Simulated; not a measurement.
# Si4Nb4Ir4, r2SCAN +U: a self-consistent calculation at fixed positions

Program: an electronic-structure code (development build), plane waves with its own PAW datasets. The cell is strained, with displaced atoms. It was generated, and needn't be a real material.

## Input

Lengths are in Å, energies in eV and positions fractional. Keys for the starting density, mixing and convergence are left out.

```yaml
crystal:
  lattice:
    - [6.442026, -0.076687, -0.132384]
    - [-0.04538, 3.887431, 0.052775]
    - [-0.150227, 0.101203, 7.516287]
  atoms:
    - { symbol: Si, position: [0.788197, 0.226151, 0.377008] }
    - { symbol: Si, position: [0.726695, 0.729668, 0.865256] }
    - { symbol: Si, position: [0.237934, 0.33909, 0.155056] }
    - { symbol: Si, position: [0.223961, 0.732769, 0.628912] }
    - { symbol: Nb, position: [0.98483, 0.225564, 0.658554] }
    - { symbol: Nb, position: [0.54599, 0.813452, 0.17281] }
    - { symbol: Nb, position: [0.436885, 0.335491, 0.860165] }
    - { symbol: Nb, position: [0.051736, 0.720577, 0.323248] }
    - { symbol: Ir, position: [0.303675, 0.336728, 0.451006] }
    - { symbol: Ir, position: [0.163399, 0.680897, 0.975585] }
    - { symbol: Ir, position: [0.847105, 0.215551, 0.055212] }
    - { symbol: Ir, position: [0.672257, 0.781343, 0.595932] }
kpoints:
  mp_grid: { grid: [3, 5, 3], shift: [0.0, 0.5, 0.5] }
magnetization:
  spin_polarized: false
scf:
  occupations: { method: fermi_dirac, width: 0.0927 }
  lower_state_search: "off"
hamiltonian:
  pseudopotentials: { kind: paw }
  xc: r2scan
  hubbard: { projectors: atomic, sites: [{ species: Nb, l: d, u_eff: 0.82 }] }
basis:
  ecutwfc: 500
```

## Result

- Free energy: -68603.3221 eV per cell, -5716.9435 eV per atom (its zero depends on the PAW datasets)
- Energy extrapolated to zero smearing: -68603.2423 eV per cell
- Valence electrons: 136
- k-points at the start of the run: 23
- Spin: not polarised

Electrons near each atom are the smooth valence density's integral over a sphere (radii in Å: Si 1.40, Nb 1.40, Ir 1.40). The spheres may overlap, only waves up to 11 Å⁻¹ are summed, and the values aren't ionic charges.

| Atom | Electrons |
|---|---|
| Si 1 | 3.86 |
| Si 2 | 4.53 |
| Si 3 | 5.36 |
| Si 4 | 4.30 |
| Nb 5 | 11.54 |
| Nb 6 | 11.27 |
| Nb 7 | 11.51 |
| Nb 8 | 11.74 |
| Ir 9 | 16.54 |
| Ir 10 | 16.60 |
| Ir 11 | 16.20 |
| Ir 12 | 16.29 |

Eigenvalues of the Hubbard occupation matrices (for one spin):

- Nb 5 4d: 0.55 0.58 0.62 0.67 0.71
- Nb 6 4d: 0.51 0.57 0.58 0.66 0.69
- Nb 7 4d: 0.51 0.58 0.60 0.67 0.71
- Nb 8 4d: 0.53 0.58 0.65 0.70 0.72

Long-wave Fourier components of the smooth valence density, as the integral over the cell of the density times exp(-iG·r), in electrons:

| h k l | d, Å | Re | Im |
|---|---|---|---|
| 0 0 1 | 7.510 | 3.12 | -0.94 |
| 1 0 0 | 6.437 | 6.09 | -5.10 |
| 1 0 -1 | 4.987 | 7.24 | 4.57 |
| 1 0 1 | 4.793 | -0.50 | -1.93 |
| 0 1 0 | 3.886 | -9.13 | 1.48 |
| 0 0 2 | 3.755 | 19.2 | -8.02 |
| 0 1 1 | 3.489 | 5.40 | -1.76 |
| 0 1 -1 | 3.414 | -6.34 | 1.70 |
| 1 -1 0 | 3.361 | 2.75 | 21.8 |
| 1 0 -2 | 3.301 | -21.9 | -4.27 |
| 1 1 0 | 3.293 | -1.86 | 12.6 |
| 2 0 0 | 3.218 | -3.89 | -3.96 |
| 1 0 2 | 3.188 | 28.1 | -7.75 |
| 1 -1 -1 | 3.119 | -24.0 | -12.7 |

This state isn't known to be the ground state.
